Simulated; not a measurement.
# Mo16B8, PBE: a self-consistent calculation at fixed positions

Program: an electronic-structure code (development build), plane waves with its own PAW datasets. The cell is disordered. It was generated, and needn't be a real material.

## Input

Lengths are in Å, energies in eV and positions fractional. Keys for the starting density, mixing and convergence are left out.

```yaml
crystal:
  lattice:
    - [6.48566, 1.184766, -0.100796]
    - [-0.613452, 6.559988, -0.182331]
    - [1.10338, 0.033766, 6.889132]
  atoms:
    - { symbol: Mo, position: [0.481627, 0.62765, 0.094468] }
    - { symbol: Mo, position: [0.855805, 0.71733, 0.07922] }
    - { symbol: Mo, position: [0.584724, 0.950369, 0.300605] }
    - { symbol: Mo, position: [0.658428, 0.244861, 0.521762] }
    - { symbol: Mo, position: [0.235232, 0.945827, 0.182238] }
    - { symbol: Mo, position: [0.687496, 0.622911, 0.463154] }
    - { symbol: Mo, position: [0.914457, 0.463377, 0.784843] }
    - { symbol: Mo, position: [0.432769, 0.973091, 0.660216] }
    - { symbol: Mo, position: [0.77506, 0.83098, 0.751024] }
    - { symbol: Mo, position: [0.295425, 0.34826, 0.693642] }
    - { symbol: Mo, position: [0.767257, 0.350959, 0.118706] }
    - { symbol: Mo, position: [0.050559, 0.073268, 0.654977] }
    - { symbol: Mo, position: [0.401592, 0.302631, 0.268967] }
    - { symbol: Mo, position: [0.236086, 0.708509, 0.849999] }
    - { symbol: Mo, position: [0.021187, 0.259153, 0.347114] }
    - { symbol: Mo, position: [0.087278, 0.632728, 0.333581] }
    - { symbol: B, position: [0.531684, 0.070546, 0.951403] }
    - { symbol: B, position: [0.370554, 0.560981, 0.472331] }
    - { symbol: B, position: [0.231278, 0.431223, 0.013407] }
    - { symbol: B, position: [0.026435, 0.96426, 0.971506] }
    - { symbol: B, position: [0.902477, 0.961352, 0.352176] }
    - { symbol: B, position: [0.644175, 0.299614, 0.830504] }
    - { symbol: B, position: [0.217736, 0.785745, 0.555442] }
    - { symbol: B, position: [0.816033, 0.108921, 0.902657] }
kpoints:
  mp_grid: { grid: [3, 3, 3], shift: [0.5, 0.5, 0.0] }
magnetization:
  spin_polarized: false
scf:
  occupations: { method: fermi_dirac }
  lower_state_search: "off"
hamiltonian:
  pseudopotentials: { kind: paw }
  xc: pbe
basis:
  ecutwfc: 420
```

## Result

- Free energy: -80526.3073 eV per cell, -3355.2628 eV per atom (its zero depends on the PAW datasets)
- Energy extrapolated to zero smearing: -80526.0311 eV per cell
- Valence electrons: 248
- k-points at the start of the run: 14
- Spin: not polarised

Electrons near each atom are the smooth valence density's integral over a sphere (radii in Å: Mo 1.40, B 1.15). The spheres may overlap, only waves up to 11 Å⁻¹ are summed, and the values aren't ionic charges.

| Atom | Electrons |
|---|---|
| Mo 1 | 13.18 |
| Mo 2 | 13.41 |
| Mo 3 | 13.34 |
| Mo 4 | 13.33 |
| Mo 5 | 13.21 |
| Mo 6 | 13.08 |
| Mo 7 | 13.13 |
| Mo 8 | 13.37 |
| Mo 9 | 13.20 |
| Mo 10 | 13.27 |
| Mo 11 | 13.31 |
| Mo 12 | 13.34 |
| Mo 13 | 13.32 |
| Mo 14 | 13.31 |
| Mo 15 | 13.31 |
| Mo 16 | 13.20 |
| B 17 | 2.81 |
| B 18 | 3.32 |
| B 19 | 2.82 |
| B 20 | 3.24 |
| B 21 | 2.99 |
| B 22 | 3.18 |
| B 23 | 3.35 |
| B 24 | 3.57 |

Long-wave Fourier components of the smooth valence density, as the integral over the cell of the density times exp(-iG·r), in electrons:

| h k l | d, Å | Re | Im |
|---|---|---|---|
| 0 0 1 | 6.898 | -11.0 | -8.63 |
| 0 1 0 | 6.557 | -5.15 | 5.12 |
| 1 0 0 | 6.499 | -0.30 | 5.42 |
| 1 0 1 | 5.116 | 7.51 | 9.22 |
| 0 1 -1 | 4.877 | -8.82 | 13.7 |
| 1 1 0 | 4.849 | -6.84 | -5.11 |
| 0 1 1 | 4.638 | -10.9 | 27.2 |
| 1 0 -1 | 4.421 | 2.52 | -8.90 |
| 1 -1 0 | 4.413 | -6.18 | -8.11 |
| 1 1 1 | 4.107 | 6.32 | -4.73 |
| 1 -1 1 | 3.964 | -9.95 | -3.58 |
| 1 1 -1 | 3.841 | 13.9 | 3.04 |
| 1 -1 -1 | 3.512 | 2.90 | -5.99 |
| 0 0 2 | 3.449 | -30.4 | -10.5 |

This state isn't known to be the ground state.
